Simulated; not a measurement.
# Ni2Ga2Cl8, PBE: a self-consistent calculation at fixed positions

Program: an electronic-structure code (development build), plane waves with its own PAW datasets. The cell is a known structure type with other elements put in, then strained and with its atoms displaced. It was generated, and needn't be a real material.

## Input

Lengths are in Å, energies in eV and positions fractional. Keys for the starting density, mixing and convergence are left out.

```yaml
crystal:
  lattice:
    - [5.198585, -0.042476, 0.09171]
    - [-0.042476, 5.392683, -0.04688]
    - [0.172861, -0.088362, 9.64324]
  atoms:
    - { symbol: Ni, position: [0.993265, 0.988235, 0.497175] }
    - { symbol: Ni, position: [0.004275, 0.014557, 0.994096] }
    - { symbol: Ga, position: [0.993373, 0.495653, 0.239992] }
    - { symbol: Ga, position: [0.504591, 0.004841, 0.748784] }
    - { symbol: Cl, position: [0.243693, 0.261495, 0.382852] }
    - { symbol: Cl, position: [0.279616, 0.756784, 0.621318] }
    - { symbol: Cl, position: [0.753647, 0.733899, 0.379285] }
    - { symbol: Cl, position: [0.720627, 0.228078, 0.627916] }
    - { symbol: Cl, position: [0.223123, 0.742541, 0.126087] }
    - { symbol: Cl, position: [0.27165, 0.228737, 0.876298] }
    - { symbol: Cl, position: [0.753765, 0.273895, 0.12519] }
    - { symbol: Cl, position: [0.742563, 0.768951, 0.885542] }
kpoints:
  mp_grid: { grid: [4, 4, 2], shift: [0.0, 0.5, 0.5] }
magnetization:
  spin_polarized: false
scf:
  occupations: { method: fermi_dirac, width: 0.0285 }
  lower_state_search: "off"
hamiltonian:
  pseudopotentials: { kind: paw }
  xc: pbe
basis:
  ecutwfc: 420
```

## Result

- Free energy: -27888.5638 eV per cell, -2324.0470 eV per atom (its zero depends on the PAW datasets)
- Energy extrapolated to zero smearing: -27888.5191 eV per cell
- Valence electrons: 118
- k-points at the start of the run: 16
- Spin: not polarised

Electrons near each atom are the smooth valence density's integral over a sphere (radii in Å: Ni 1.38, Ga 1.40, Cl 1.28). The spheres may overlap, only waves up to 11 Å⁻¹ are summed, and the values aren't ionic charges.

| Atom | Electrons |
|---|---|
| Ni 1 | 17.72 |
| Ni 2 | 17.90 |
| Ga 3 | 12.69 |
| Ga 4 | 12.92 |
| Cl 5 | 6.26 |
| Cl 6 | 6.30 |
| Cl 7 | 6.33 |
| Cl 8 | 6.43 |
| Cl 9 | 6.36 |
| Cl 10 | 6.44 |
| Cl 11 | 6.38 |
| Cl 12 | 6.31 |

Long-wave Fourier components of the smooth valence density, as its integral over the cell times exp(-iG·r), in electrons:

| h k l | d, Å | Re | Im |
|---|---|---|---|
| 0 0 1 | 9.638 | 0.58 | 0.31 |
| 0 1 0 | 5.391 | 32.8 | -0.77 |
| 1 0 0 | 5.196 | 30.6 | 1.14 |
| 0 0 2 | 4.819 | 11.6 | 0.22 |
| 0 1 -1 | 4.741 | -1.12 | -27.3 |
| 0 1 1 | 4.671 | 0.03 | 22.2 |
| 1 0 1 | 4.642 | 2.24 | -24.5 |
| 1 0 -1 | 4.507 | 1.58 | 23.3 |
| 1 -1 0 | 3.771 | 9.69 | -0.87 |
| 1 1 0 | 3.712 | 9.20 | 0.59 |
| 0 1 -2 | 3.624 | 28.9 | -2.20 |
| 1 0 2 | 3.597 | 29.3 | 0.34 |
| 0 1 2 | 3.562 | 29.0 | 4.02 |
| 1 -1 1 | 3.557 | -1.53 | 0.26 |

This state isn't known to be the ground state.
